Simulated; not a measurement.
# O6H6Y2, r2SCAN: a self-consistent calculation at fixed positions

Program: an electronic-structure code (development build), plane waves with its own PAW datasets. The cell is strained, with displaced atoms. It was generated, and needn't be a real material.

## Input

Lengths are in Å, energies in eV and positions fractional. Keys for the starting density, mixing and convergence are left out.

```yaml
crystal:
  lattice:
    - [6.609749, -0.191805, 0.181082]
    - [-3.470983, 5.563793, -0.071037]
    - [0.1025, 0.012748, 3.518861]
  atoms:
    - { symbol: O, position: [0.409417, 0.317215, 0.24417] }
    - { symbol: O, position: [0.085712, 0.405456, 0.75384] }
    - { symbol: O, position: [0.68477, 0.076462, 0.249235] }
    - { symbol: O, position: [0.603239, 0.684794, 0.756894] }
    - { symbol: O, position: [0.912443, 0.59649, 0.253296] }
    - { symbol: O, position: [0.305098, 0.908556, 0.752] }
    - { symbol: H, position: [0.258698, 0.152634, 0.255947] }
    - { symbol: H, position: [0.111109, 0.247584, 0.739165] }
    - { symbol: H, position: [0.853111, 0.104238, 0.244408] }
    - { symbol: H, position: [0.737962, 0.854041, 0.758944] }
    - { symbol: H, position: [0.883556, 0.741009, 0.256419] }
    - { symbol: H, position: [0.152616, 0.892604, 0.749051] }
    - { symbol: "Y", position: [0.323232, 0.661666, 0.251142] }
    - { symbol: "Y", position: [0.66714, 0.338608, 0.739764] }
kpoints:
  mp_grid: { grid: [3, 4, 5], shift: [0.5, 0.0, 0.5] }
magnetization:
  spin_polarized: false
scf:
  occupations: { method: cold, width: 0.0497 }
  lower_state_search: "off"
hamiltonian:
  pseudopotentials: { kind: paw }
  xc: r2scan
basis:
  ecutwfc: 500
```

## Result

- Free energy: -11239.1422 eV per cell, -802.7959 eV per atom (its zero depends on the PAW datasets)
- Energy extrapolated to zero smearing: -11239.1422 eV per cell
- Valence electrons: 64
- k-points at the start of the run: 31
- Spin: not polarised

Electrons near each atom are the smooth valence density's integral over a sphere (radii in Å: O 0.95, H 0.66, Y 1.40). The spheres may overlap, only waves up to 11 Å⁻¹ are summed, and the values aren't ionic charges.

| Atom | Electrons |
|---|---|
| O 1 | 5.86 |
| O 2 | 5.75 |
| O 3 | 5.82 |
| O 4 | 5.87 |
| O 5 | 5.82 |
| O 6 | 5.90 |
| H 7 | 1.03 |
| H 8 | 0.73 |
| H 9 | 0.93 |
| H 10 | 1.08 |
| H 11 | 0.84 |
| H 12 | 1.10 |
| Y 13 | 8.77 |
| Y 14 | 8.77 |

Long-wave Fourier components of the smooth valence density, as its integral over the cell times exp(-iG·r), in electrons:

| h k l | d, Å | Re | Im |
|---|---|---|---|
| 1 -1 0 | 5.799 | -10.4 | -0.49 |
| 1 0 0 | 5.501 | -9.80 | 0.09 |
| 0 1 0 | 5.461 | -10.9 | 0.57 |
| 0 0 1 | 3.515 | 0.03 | -0.01 |
| 2 -1 0 | 3.296 | -0.48 | 1.40 |
| 1 -2 0 | 3.271 | 0.89 | 1.01 |
| 1 1 0 | 3.109 | 0.46 | 0.48 |
| 1 -1 1 | 3.067 | 1.75 | 0.72 |
| 1 0 1 | 3.034 | -1.00 | -0.11 |
| 0 1 1 | 2.969 | 0.71 | 0.10 |
| 1 -1 -1 | 2.948 | -0.76 | 0.24 |
| 0 1 -1 | 2.942 | -0.41 | 0.34 |
| 2 -2 0 | 2.900 | -5.86 | -0.67 |
| 1 0 -1 | 2.894 | 0.47 | -0.49 |

This state isn't known to be the ground state.
